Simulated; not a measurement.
# C5H12, a composed functional: a self-consistent calculation at fixed positions

Program: an electronic-structure code (development build), plane waves with its own PAW datasets. The system is an isolated atom, molecule or cluster in a periodic box.

## Input

Lengths are in Å, energies in eV and positions fractional. Keys for the starting density, mixing and convergence are left out.

```yaml
crystal:
  lattice:
    - [11.204655, 0.0, 0.0]
    - [0.0, 11.204655, 0.0]
    - [0.0, 0.0, 11.204655]
  atoms:
    - { symbol: C, position: [0.5, 0.5, 0.5] }
    - { symbol: C, position: [0.576042796, 0.576042796, 0.576042796] }
    - { symbol: H, position: [0.5570873, 0.5570873, 0.669557346] }
    - { symbol: H, position: [0.669557346, 0.5570873, 0.5570873] }
    - { symbol: H, position: [0.5570873, 0.669557346, 0.5570873] }
    - { symbol: C, position: [0.576042796, 0.423957204, 0.423957204] }
    - { symbol: H, position: [0.63206733, 0.36793267, 0.480402715] }
    - { symbol: H, position: [0.519597285, 0.36793267, 0.36793267] }
    - { symbol: H, position: [0.63206733, 0.480402715, 0.36793267] }
    - { symbol: C, position: [0.423957204, 0.576042796, 0.423957204] }
    - { symbol: H, position: [0.36793267, 0.63206733, 0.480402715] }
    - { symbol: H, position: [0.480402715, 0.63206733, 0.36793267] }
    - { symbol: H, position: [0.36793267, 0.519597285, 0.36793267] }
    - { symbol: C, position: [0.423957204, 0.423957204, 0.576042796] }
    - { symbol: H, position: [0.4429127, 0.4429127, 0.669557346] }
    - { symbol: H, position: [0.330442654, 0.4429127, 0.5570873] }
    - { symbol: H, position: [0.4429127, 0.330442654, 0.5570873] }
kpoints:
  mp_grid: { grid: [1, 1, 1], shift: [0.0, 0.0, 0.0] }
magnetization:
  spin_polarized: false
scf:
  occupations: { method: fermi_dirac }
  lower_state_search: "off"
hamiltonian:
  pseudopotentials: { kind: paw }
  xc: { exchange: r2scan, correlation: pbesol }
basis:
  ecutwfc: 500
```

## Result

- Free energy: -1459.5171 eV per cell, -85.8539 eV per atom (its zero depends on the PAW datasets)
- Energy extrapolated to zero smearing: -1459.5171 eV per cell
- Valence electrons: 32
- k-points at the start of the run: 1
- Spin: not polarised

Electrons near each atom are the smooth valence density's integral over a sphere (radii in Å: C 1.06, H 0.66). The spheres may overlap, only waves up to 11 Å⁻¹ are summed, and the values aren't ionic charges.

| Atom | Electrons |
|---|---|
| C 1 | 5.04 |
| C 2 | 4.76 |
| H 3 | 0.90 |
| H 4 | 0.89 |
| H 5 | 0.89 |
| C 6 | 4.75 |
| H 7 | 0.89 |
| H 8 | 0.89 |
| H 9 | 0.89 |
| C 10 | 4.75 |
| H 11 | 0.89 |
| H 12 | 0.89 |
| H 13 | 0.89 |
| C 14 | 4.76 |
| H 15 | 0.90 |
| H 16 | 0.89 |
| H 17 | 0.89 |

Long-wave Fourier components of the smooth valence density, as its integral over the cell times exp(-iG·r), in electrons:

| h k l | d, Å | Re | Im |
|---|---|---|---|
| 0 0 1 | 11.205 | -26.6 | -0.03 |
| 0 1 0 | 11.205 | -26.6 | 0.00 |
| 1 0 0 | 11.205 | -26.6 | 0.00 |
| 0 1 1 | 7.923 | 22.1 | -0.01 |
| 0 1 -1 | 7.923 | 22.1 | 0.01 |
| 1 0 1 | 7.923 | 22.1 | -0.01 |
| 1 0 -1 | 7.923 | 22.1 | 0.01 |
| 1 1 0 | 7.923 | 22.1 | 0.00 |
| 1 -1 0 | 7.923 | 22.2 | 0.00 |
| 1 1 1 | 6.469 | -18.4 | -2.35 |
| 1 1 -1 | 6.469 | -18.4 | 2.35 |
| 1 -1 1 | 6.469 | -18.3 | 2.48 |
| 1 -1 -1 | 6.469 | -18.3 | -2.48 |
| 0 0 2 | 5.602 | 14.5 | 0.12 |

This state isn't known to be the ground state.
